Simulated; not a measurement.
# Mg4Ti4O12, PBE +U: a self-consistent calculation at fixed positions

Program: an electronic-structure code (development build), plane waves with its own PAW datasets. The cell matches entry 9011261 of the Crystallography Open Database, at 1.040 times its volume per atom.

## Input

Lengths are in Å, energies in eV and positions fractional. Keys for the starting density, mixing and convergence are left out.

```yaml
crystal:
  lattice:
    - [5.12179598, 2.95707171, 9.38898994]
    - [-2.56089799, 1.47853585, 4.69449497]
    - [0.0, -2.95707171, 4.69449497]
  atoms:
    - { symbol: Mg, position: [0.17785, 0.3557, 0.3557] }
    - { symbol: Mg, position: [0.67785, 0.3557, 0.3557] }
    - { symbol: Mg, position: [0.32215, 0.6443, 0.6443] }
    - { symbol: Mg, position: [0.82215, 0.6443, 0.6443] }
    - { symbol: Ti, position: [0.07255, 0.1451, 0.1451] }
    - { symbol: Ti, position: [0.57255, 0.1451, 0.1451] }
    - { symbol: Ti, position: [0.42745, 0.8549, 0.8549] }
    - { symbol: Ti, position: [0.92745, 0.8549, 0.8549] }
    - { symbol: O, position: [0.28113, 0.9519, 0.22489] }
    - { symbol: O, position: [0.78113, 0.9519, 0.22489] }
    - { symbol: O, position: [0.112445, 0.56226, 0.9519] }
    - { symbol: O, position: [0.612445, 0.56226, 0.9519] }
    - { symbol: O, position: [0.47595, 0.22489, 0.56226] }
    - { symbol: O, position: [0.97595, 0.22489, 0.56226] }
    - { symbol: O, position: [0.21887, 0.0481, 0.77511] }
    - { symbol: O, position: [0.71887, 0.0481, 0.77511] }
    - { symbol: O, position: [0.387555, 0.43774, 0.0481] }
    - { symbol: O, position: [0.887555, 0.43774, 0.0481] }
    - { symbol: O, position: [0.02405, 0.77511, 0.43774] }
    - { symbol: O, position: [0.52405, 0.77511, 0.43774] }
kpoints:
  mp_grid: { grid: [2, 4, 4], shift: [0.5, 0.0, 0.0] }
magnetization:
  spin_polarized: true
scf:
  occupations: { method: fermi_dirac, width: 0.0694 }
hamiltonian:
  pseudopotentials: { kind: paw }
  xc: pbe
  hubbard:
    projectors: all-electron-ortho-atomic
    sites: [{ species: Ti, l: d, u: 4.32, j: 0.41 }]
basis:
  ecutwfc: 420
```

## Result

- Free energy: -24519.2495 eV per cell, -1225.9625 eV per atom (its zero depends on the PAW datasets)
- Energy extrapolated to zero smearing: -24519.2495 eV per cell
- Valence electrons: 160
- k-points at the start of the run: 16
- Spin: collinear, with every site's spin moment under 0.01 μB

Electrons near each atom are the smooth valence density's integral over a sphere (radii in Å: Mg 1.40, Ti 1.40, O 0.95). The spheres may overlap, only waves up to 11 Å⁻¹ are summed, and the values aren't ionic charges.

| Atom | Electrons |
|---|---|
| Mg 1 | 9.47 |
| Mg 2 | 9.47 |
| Mg 3 | 9.47 |
| Mg 4 | 9.47 |
| Ti 5 | 11.79 |
| Ti 6 | 11.79 |
| Ti 7 | 11.79 |
| Ti 8 | 11.79 |
| O 9 | 5.77 |
| O 10 | 5.77 |
| O 11 | 5.77 |
| O 12 | 5.77 |
| O 13 | 5.77 |
| O 14 | 5.77 |
| O 15 | 5.77 |
| O 16 | 5.77 |
| O 17 | 5.77 |
| O 18 | 5.77 |
| O 19 | 5.77 |
| O 20 | 5.77 |

Long-wave Fourier components of the smooth valence density, as its integral over the cell times exp(-iG·r), in electrons:

| h k l | d, Å | Re | Im |
|---|---|---|---|
| 2 1 1 | 4.694 | -8.09 | 0.00 |
| 0 0 1 | 4.231 | 5.65 | 0.00 |
| 2 0 0 | 4.231 | 5.65 | 0.00 |
| 0 1 0 | 4.231 | 5.65 | 0.00 |
| 2 1 0 | 3.753 | -22.2 | 0.00 |
| 0 1 1 | 3.753 | -22.2 | 0.00 |
| 2 0 1 | 3.753 | -22.2 | 0.00 |
| 2 1 2 | 2.758 | -42.3 | 0.00 |
| 4 1 1 | 2.758 | -42.3 | 0.00 |
| 2 2 1 | 2.758 | -42.3 | 0.00 |
| 2 0 -1 | 2.561 | 28.0 | 0.00 |
| 0 1 -1 | 2.561 | 28.0 | 0.00 |
| 2 -1 0 | 2.561 | 28.0 | 0.00 |
| 4 2 1 | 2.378 | -1.22 | 0.00 |

This state isn't known to be the ground state.
